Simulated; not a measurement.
# Sr2Sc2S4, a composed functional: a self-consistent calculation at fixed positions

Program: an electronic-structure code (development build), plane waves with its own PAW datasets. The cell is a known structure type with other elements put in, at an estimated volume. It was generated, and needn't be a real material.

## Input

Lengths are in Å, energies in eV and positions fractional. Keys for the starting density, mixing and convergence are left out.

```yaml
crystal:
  lattice:
    - [4.249735, 0.0, 0.0]
    - [0.0, 4.782173, 0.0]
    - [0.0, 0.0, 9.418819]
  atoms:
    - { symbol: Sr, position: [0.25, 0.75, 0.32245] }
    - { symbol: Sr, position: [0.75, 0.25, 0.67755] }
    - { symbol: Sc, position: [0.75, 0.25, 0.0906] }
    - { symbol: Sc, position: [0.25, 0.75, 0.9094] }
    - { symbol: S, position: [0.75, 0.75, 0.0557] }
    - { symbol: S, position: [0.25, 0.25, 0.9443] }
    - { symbol: S, position: [0.75, 0.25, 0.3473] }
    - { symbol: S, position: [0.25, 0.75, 0.6527] }
kpoints:
  mp_grid: { grid: [3, 3, 1], shift: [0, 0, 0] }
magnetization:
  spin_polarized: false
scf:
  occupations: { method: fermi_dirac }
hamiltonian:
  pseudopotentials: { kind: paw }
  xc:
    exchange: pbe
    correlation: pbe
    exx: { coeff: 0.426, omega: 0.2 }
basis:
  ecutwfc: 420
```

## Result

The hybrid ran on the mesh above. Its free energy and density were then corrected to a 4×4×2 mesh, by adding the change that a PBE run showed between the two meshes.

- Free energy: -14996.8413 eV per cell, -1874.6052 eV per atom (its zero depends on the PAW datasets)
- Valence electrons: 66
- k-points at the start of the run: 4
- Spin: not polarised

Electrons near each atom are the smooth valence density's integral over a sphere (radii in Å: Sr 1.40, Sc 1.40, S 1.32). The spheres may overlap, only waves up to 11 Å⁻¹ are summed, and the values aren't ionic charges.

| Atom | Electrons |
|---|---|
| Sr 1 | 7.95 |
| Sr 2 | 7.95 |
| Sc 3 | 9.81 |
| Sc 4 | 9.81 |
| S 5 | 5.63 |
| S 6 | 5.63 |
| S 7 | 5.40 |
| S 8 | 5.40 |

Long-wave Fourier components of the smooth valence density, as its integral over the cell times exp(-iG·r), in electrons:

| h k l | d, Å | Re | Im |
|---|---|---|---|
| 0 0 1 | 9.419 | 13.3 | 0.00 |
| 0 0 2 | 4.709 | 2.36 | 0.00 |
| 0 1 1 | 4.264 | -1.21 | 0.00 |
| 0 1 -1 | 4.264 | 1.21 | 0.00 |
| 1 0 1 | 3.874 | 6.39 | 0.00 |
| 1 0 -1 | 3.874 | -6.39 | 0.00 |
| 0 1 2 | 3.356 | -10.4 | 0.00 |
| 0 1 -2 | 3.356 | 10.4 | 0.00 |
| 1 1 0 | 3.177 | 23.0 | 0.00 |
| 1 -1 0 | 3.177 | -23.0 | 0.00 |
| 1 0 2 | 3.155 | 18.0 | 0.00 |
| 1 0 -2 | 3.155 | -18.0 | 0.00 |
| 0 0 3 | 3.140 | 16.3 | 0.00 |
| 1 1 1 | 3.010 | -1.66 | 0.00 |

This state isn't known to be the ground state.
